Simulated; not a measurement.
# B4Co6Hf2, a composed functional: a self-consistent calculation at fixed positions

Program: an electronic-structure code (development build), plane waves with its own PAW datasets. The cell is strained, with displaced atoms. It was generated, and needn't be a real material.

## Input

Lengths are in Å, energies in eV and positions fractional. Keys for the starting density, mixing and convergence are left out.

```yaml
crystal:
  lattice:
    - [2.46017, 4.263578, 0.03531]
    - [-2.415627, 4.263437, 3.02417]
    - [2.486723, -4.253332, 3.066891]
  atoms:
    - { symbol: B, position: [0.329161, 0.664718, 0.333365] }
    - { symbol: B, position: [0.343576, 0.16055, 0.830748] }
    - { symbol: B, position: [0.658675, 0.836388, 0.171273] }
    - { symbol: B, position: [0.671599, 0.335184, 0.666049] }
    - { symbol: Co, position: [0.509402, 0.499148, 0.000762] }
    - { symbol: Co, position: [0.501734, 0.988648, 0.490931] }
    - { symbol: Co, position: [0.501042, 0.25256, 0.245662] }
    - { symbol: Co, position: [0.508845, 0.74393, 0.743882] }
    - { symbol: Co, position: [0.987994, 0.498195, 0.99836] }
    - { symbol: Co, position: [0.991968, 0.003214, 0.495473] }
    - { symbol: Hf, position: [0.981608, 0.00685, 0.985909] }
    - { symbol: Hf, position: [0.999372, 0.511256, 0.512838] }
kpoints:
  mp_grid: { grid: [4, 4, 4], shift: [0.5, 0.0, 0.5] }
magnetization:
  spin_polarized: false
scf:
  occupations: { method: cold, width: 0.0119 }
  lower_state_search: "off"
hamiltonian:
  pseudopotentials: { kind: paw }
  xc:
    exchange: { pbe: { weight: 1.0, kappa: 0.629, mu: 0.2288 } }
    correlation: pbe
basis:
  ecutwfc: 420
```

## Result

- Free energy: -62845.1759 eV per cell, -5237.0980 eV per atom (its zero depends on the PAW datasets)
- Energy extrapolated to zero smearing: -62845.1758 eV per cell
- Valence electrons: 166
- k-points at the start of the run: 32
- Spin: not polarised

Electrons near each atom are the smooth valence density's integral over a sphere (radii in Å: B 1.15, Co 1.39, Hf 1.40). The spheres may overlap, only waves up to 11 Å⁻¹ are summed, and the values aren't ionic charges.

| Atom | Electrons |
|---|---|
| B 1 | 3.06 |
| B 2 | 3.02 |
| B 3 | 3.11 |
| B 4 | 3.11 |
| Co 5 | 17.49 |
| Co 6 | 17.52 |
| Co 7 | 17.49 |
| Co 8 | 17.54 |
| Co 9 | 17.47 |
| Co 10 | 17.49 |
| Hf 11 | 23.88 |
| Hf 12 | 23.87 |

Long-wave Fourier components of the smooth valence density, as its integral over the cell times exp(-iG·r), in electrons:

| h k l | d, Å | Re | Im |
|---|---|---|---|
| 0 0 1 | 4.995 | -0.25 | 2.49 |
| 0 1 0 | 4.908 | -0.76 | 1.13 |
| 1 1 -1 | 4.261 | 8.66 | -0.32 |
| 1 0 0 | 4.258 | 8.32 | 6.29 |
| 0 1 -1 | 4.251 | 8.45 | -2.87 |
| 1 1 0 | 3.855 | 0.12 | 0.35 |
| 1 0 -1 | 3.801 | 0.89 | -0.80 |
| 0 1 1 | 3.045 | -35.8 | -5.00 |
| 1 0 1 | 2.872 | -0.92 | 6.15 |
| 1 1 -2 | 2.851 | 0.49 | -4.35 |
| 1 2 -1 | 2.840 | 0.70 | 2.73 |
| 1 -1 0 | 2.817 | 0.88 | 1.64 |
| 0 1 -2 | 2.588 | 0.02 | -6.34 |
| 0 2 -1 | 2.551 | -1.27 | -1.69 |

This state isn't known to be the ground state.
